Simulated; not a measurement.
# Dy4H2Rh4, PBE: a self-consistent calculation at fixed positions

Program: an electronic-structure code (development build), plane waves with its own PAW datasets. The cell is a known structure type with other elements put in, then strained and with its atoms displaced. It was generated, and needn't be a real material.

## Input

Lengths are in Å, energies in eV and positions fractional. Keys for the starting density, mixing and convergence are left out.

```yaml
crystal:
  lattice:
    - [7.070759, 0.043902, -0.007602]
    - [0.043902, 6.990542, -0.094412]
    - [-0.003587, -0.04455, 3.321233]
  atoms:
    - { symbol: Dy, position: [0.203718, 0.678577, 0.528988], spin: 5.0 }
    - { symbol: Dy, position: [0.325054, 0.170866, 0.555929], spin: 5.0 }
    - { symbol: Dy, position: [0.821304, 0.296764, 0.620402], spin: 5.0 }
    - { symbol: Dy, position: [0.672187, 0.823929, 0.503837], spin: 5.0 }
    - { symbol: H, position: [0.002358, 0.018937, 0.978224] }
    - { symbol: H, position: [0.510729, 0.526767, 0.945739] }
    - { symbol: Rh, position: [0.352326, 0.892269, 0.01771], spin: 1.0 }
    - { symbol: Rh, position: [0.098145, 0.358154, 0.011097], spin: 1.0 }
    - { symbol: Rh, position: [0.594183, 0.142868, 0.039098], spin: 1.0 }
    - { symbol: Rh, position: [0.891082, 0.611227, 0.020941], spin: 1.0 }
kpoints:
  mp_grid: { grid: [3, 3, 5], shift: [0.5, 0.0, 0.0] }
magnetization:
  spin_polarized: true
scf:
  occupations: { method: fermi_dirac }
hamiltonian:
  pseudopotentials: { kind: paw }
  xc: pbe
basis:
  ecutwfc: 420
```

## Result

- Free energy: -68062.6037 eV per cell, -6806.2604 eV per atom (its zero depends on the PAW datasets)
- Energy extrapolated to zero smearing: -68062.2633 eV per cell
- Valence electrons: 150
- k-points at the start of the run: 23
- Spin: collinear
- Total spin moment of the cell: about 19.4 μB

Electrons near each atom are the smooth valence density's integral over a sphere (radii in Å: Dy 1.40, H 0.66, Rh 1.40). The spheres may overlap, only waves up to 11 Å⁻¹ are summed, and the values aren't ionic charges. The spin moments are the program's own, from other spheres that don't overlap.

| Atom | Electrons | Spin moment, μB |
|---|---|---|
| Dy 1 | 18.23 | 4.68 |
| Dy 2 | 18.45 | 4.73 |
| Dy 3 | 18.40 | 4.71 |
| Dy 4 | 18.06 | 4.69 |
| H 5 | 0.51 | -0.01 |
| H 6 | 0.52 | -0.01 |
| Rh 7 | 16.87 | 0.08 |
| Rh 8 | 16.82 | 0.11 |
| Rh 9 | 16.84 | 0.09 |
| Rh 10 | 16.67 | 0.08 |

Long-wave Fourier components of the smooth valence density, as its integral over the cell times exp(-iG·r), in electrons:

| h k l | d, Å | Re | Im |
|---|---|---|---|
| 1 0 0 | 7.070 | -1.16 | -4.06 |
| 0 1 0 | 6.988 | 3.77 | -5.22 |
| 1 1 0 | 5.001 | -35.7 | -4.90 |
| 1 -1 0 | 4.940 | -42.9 | -2.53 |
| 2 0 0 | 3.535 | -27.3 | 3.68 |
| 0 2 0 | 3.494 | -35.3 | -4.20 |
| 0 0 1 | 3.320 | -1.59 | 10.6 |
| 2 1 0 | 3.170 | 1.28 | -7.94 |
| 1 2 0 | 3.148 | -7.00 | -0.01 |
| 2 -1 0 | 3.139 | -8.65 | 9.04 |
| 1 -2 0 | 3.117 | 7.02 | -6.39 |
| 0 1 -1 | 3.031 | -12.1 | -3.72 |
| 1 0 -1 | 3.008 | 6.75 | -2.49 |
| 1 0 1 | 3.003 | 4.64 | 4.21 |

A later search on this cell and these settings reached a state 1.3 meV per atom lower, so the state above isn't the ground state. An open f shell has many self-consistent states, and a run often ends in a higher one.
